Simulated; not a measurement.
# O6Sr2ReNd, PBE: a self-consistent calculation at fixed positions

Program: an electronic-structure code (development build), plane waves with its own PAW datasets. The cell is a known structure type with other elements put in, at an estimated volume. It was generated, and needn't be a real material.

## Input

Lengths are in Å, energies in eV and positions fractional. Keys for the starting density, mixing and convergence are left out.

```yaml
crystal:
  lattice:
    - [0.0, 4.086678, 4.086678]
    - [4.086678, 0.0, 4.086678]
    - [4.086678, 4.086678, 0.0]
  atoms:
    - { symbol: O, position: [0.75, 0.25, 0.25] }
    - { symbol: O, position: [0.25, 0.75, 0.25] }
    - { symbol: O, position: [0.25, 0.75, 0.75] }
    - { symbol: O, position: [0.75, 0.25, 0.75] }
    - { symbol: O, position: [0.25, 0.25, 0.75] }
    - { symbol: O, position: [0.75, 0.75, 0.25] }
    - { symbol: Sr, position: [0.25, 0.25, 0.25] }
    - { symbol: Sr, position: [0.75, 0.75, 0.75] }
    - { symbol: Re, position: [0.0, 0.0, 0.0], spin: 2.0 }
    - { symbol: Nd, position: [0.5, 0.5, 0.5], spin: -3.0 }
kpoints:
  mp_grid: { grid: [4, 4, 4], shift: [0.0, 0.0, 0.0] }
magnetization:
  spin_polarized: true
scf:
  occupations: { method: fermi_dirac }
hamiltonian:
  pseudopotentials: { kind: paw }
  xc: pbe
basis:
  ecutwfc: 420
```

## Result

- Free energy: -28700.1194 eV per cell, -2870.0119 eV per atom (its zero depends on the PAW datasets)
- Energy extrapolated to zero smearing: -28699.9929 eV per cell
- Valence electrons: 85
- k-points at the start of the run: 8
- Spin: collinear
- Total spin moment of the cell: about -4.2 μB

Electrons near each atom are the smooth valence density's integral over a sphere (radii in Å: O 0.95, Sr 1.40, Re 1.40, Nd 1.40). The spheres may overlap, only waves up to 11 Å⁻¹ are summed, and the values aren't ionic charges. The spin moments are the program's own, from other spheres that don't overlap.

| Atom | Electrons | Spin moment, μB |
|---|---|---|
| O 1 | 5.74 | -0.01 |
| O 2 | 5.74 | -0.01 |
| O 3 | 5.74 | -0.01 |
| O 4 | 5.74 | -0.01 |
| O 5 | 5.74 | -0.01 |
| O 6 | 5.74 | -0.01 |
| Sr 7 | 7.98 | -0.01 |
| Sr 8 | 7.98 | -0.01 |
| Re 9 | 13.97 | -0.95 |
| Nd 10 | 12.69 | -2.13 |

Long-wave Fourier components of the smooth valence density, as its integral over the cell times exp(-iG·r), in electrons:

| h k l | d, Å | Re | Im |
|---|---|---|---|
| 0 0 1 | 4.719 | 1.34 | 0.00 |
| 0 1 0 | 4.719 | 1.34 | 0.00 |
| 1 0 0 | 4.719 | 1.34 | 0.00 |
| 1 1 1 | 4.719 | 1.34 | 0.00 |
| 0 1 1 | 4.087 | 17.5 | 0.00 |
| 1 0 1 | 4.087 | 17.5 | 0.00 |
| 1 1 0 | 4.087 | 17.5 | 0.00 |
| 0 1 -1 | 2.890 | 14.1 | 0.00 |
| 1 0 -1 | 2.890 | 14.1 | 0.00 |
| 1 1 2 | 2.890 | 14.1 | 0.00 |
| 1 2 1 | 2.890 | 14.1 | 0.00 |
| 1 -1 0 | 2.890 | 14.1 | 0.00 |
| 2 1 1 | 2.890 | 14.1 | 0.00 |
| 0 1 2 | 2.464 | 1.55 | 0.00 |

This state isn't known to be the ground state. An open f shell has many self-consistent states, and a run often ends in a higher one.
